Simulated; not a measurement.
# SrTl, PBE: a self-consistent calculation at fixed positions

Program: an electronic-structure code (development build), plane waves with its own PAW datasets. The cell is a known structure type with other elements put in, then strained and with its atoms displaced. It was generated, and needn't be a real material.

## Input

Lengths are in Å, energies in eV and positions fractional. Keys for the starting density, mixing and convergence are left out.

```yaml
crystal:
  lattice:
    - [3.831035, -0.000689, 0.001432]
    - [-0.000689, 3.828513, -0.00238]
    - [0.001432, -0.00238, 3.838867]
  atoms:
    - { symbol: Sr, position: [0.985202, 0.074536, 0.053331] }
    - { symbol: Tl, position: [0.443093, 0.446513, 0.553591] }
kpoints:
  mp_grid: { grid: [5, 5, 5], shift: [0.5, 0.0, 0.0] }
magnetization:
  spin_polarized: false
scf:
  occupations: { method: fermi_dirac, width: 0.0963 }
  lower_state_search: "off"
hamiltonian:
  pseudopotentials: { kind: paw }
  xc: pbe
basis:
  ecutwfc: 420
```

## Result

- Free energy: -14988.4769 eV per cell, -7494.2385 eV per atom (its zero depends on the PAW datasets)
- Energy extrapolated to zero smearing: -14988.4616 eV per cell
- Valence electrons: 23
- k-points at the start of the run: 63
- Spin: not polarised

Electrons near each atom are the smooth valence density's integral over a sphere (radii in Å: Sr 1.40, Tl 1.40). The spheres may overlap, only waves up to 11 Å⁻¹ are summed, and the values aren't ionic charges.

| Atom | Electrons |
|---|---|
| Sr 1 | 8.17 |
| Tl 2 | 11.45 |

Long-wave Fourier components of the smooth valence density, as its integral over the cell times exp(-iG·r), in electrons:

| h k l | d, Å | Re | Im |
|---|---|---|---|
| 0 0 1 | 3.839 | -2.60 | 0.92 |
| 1 0 0 | 3.831 | -2.21 | -2.49 |
| 0 1 0 | 3.829 | -2.92 | -5.55 |
| 1 0 1 | 2.713 | 10.0 | -0.83 |
| 0 1 -1 | 2.712 | 8.78 | 3.29 |
| 1 0 -1 | 2.711 | 8.33 | 5.57 |
| 0 1 1 | 2.709 | 8.90 | -2.89 |
| 1 -1 0 | 2.708 | 9.49 | 2.27 |
| 1 1 0 | 2.708 | 8.41 | 2.43 |
| 1 -1 1 | 2.215 | -1.34 | 2.06 |
| 1 1 -1 | 2.213 | 0.70 | -3.95 |
| 1 1 1 | 2.212 | -1.91 | -3.51 |
| 1 -1 -1 | 2.212 | -2.32 | 0.76 |
| 0 0 2 | 1.919 | 4.34 | -3.45 |

This state isn't known to be the ground state.
